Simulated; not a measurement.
# Te4Se2La2, PBE: a self-consistent calculation at fixed positions

Program: an electronic-structure code (development build), plane waves with its own PAW datasets. The cell is a crystal's, with a point defect. It was generated, and needn't be a real material.

## Input

Lengths are in Å, energies in eV and positions fractional. Keys for the starting density, mixing and convergence are left out.

```yaml
crystal:
  lattice:
    - [4.31969, -0.004861, 0.001243]
    - [2.174219, -12.339835, 0.3148]
    - [-0.001246, 0.106555, -4.267255]
  atoms:
    - { symbol: Te, position: [0.912506, 0.146863, 0.696096] }
    - { symbol: Se, position: [0.020463, 0.853785, 0.142505] }
    - { symbol: Te, position: [0.603158, 0.855183, 0.72996] }
    - { symbol: Te, position: [0.449233, 0.150239, 0.323662] }
    - { symbol: Te, position: [0.386265, 0.38475, 0.72779] }
    - { symbol: Se, position: [0.727519, 0.599802, 0.193305] }
    - { symbol: La, position: [0.184924, 0.645731, 0.71494] }
    - { symbol: La, position: [0.86743, 0.366148, 0.304665] }
kpoints:
  mp_grid: { grid: [4, 2, 4], shift: [0.0, 0.0, 0.5] }
magnetization:
  spin_polarized: false
scf:
  occupations: { method: fermi_dirac }
  lower_state_search: "off"
hamiltonian:
  pseudopotentials: { kind: paw }
  xc: pbe
basis:
  ecutwfc: 420
```

## Result

- Free energy: -51364.2994 eV per cell, -6420.5374 eV per atom (its zero depends on the PAW datasets)
- Energy extrapolated to zero smearing: -51364.2449 eV per cell
- Valence electrons: 118
- k-points at the start of the run: 16
- Spin: not polarised

Electrons near each atom are the smooth valence density's integral over a sphere (radii in Å: Te 1.40, Se 1.40, La 1.40). The spheres may overlap, only waves up to 11 Å⁻¹ are summed, and the values aren't ionic charges.

| Atom | Electrons |
|---|---|
| Te 1 | 14.21 |
| Se 2 | 14.95 |
| Te 3 | 14.07 |
| Te 4 | 14.21 |
| Te 5 | 14.43 |
| Se 6 | 15.13 |
| La 7 | 8.19 |
| La 8 | 8.38 |

Long-wave Fourier components of the smooth valence density, as the integral over the cell of the density times exp(-iG·r), in electrons:

| h k l | d, Å | Re | Im |
|---|---|---|---|
| 0 1 0 | 12.326 | 0.01 | -0.78 |
| 0 2 0 | 6.163 | -12.0 | 1.22 |
| 0 0 1 | 4.263 | -3.31 | 2.13 |
| 1 1 0 | 4.256 | -1.78 | 8.35 |
| 1 0 0 | 4.253 | -1.93 | 12.0 |
| 0 3 0 | 4.109 | -23.1 | 2.93 |
| 0 1 -1 | 4.093 | -6.59 | 13.9 |
| 0 1 1 | 3.968 | 3.38 | 19.3 |
| 1 2 0 | 3.827 | 4.33 | 0.98 |
| 1 -1 0 | 3.820 | 12.7 | -6.78 |
| 0 2 -1 | 3.592 | 14.8 | 10.6 |
| 0 2 1 | 3.426 | -9.90 | 4.71 |
| 1 3 0 | 3.253 | -16.4 | -2.86 |
| 1 -2 0 | 3.245 | -10.3 | 2.53 |

This state isn't known to be the ground state.
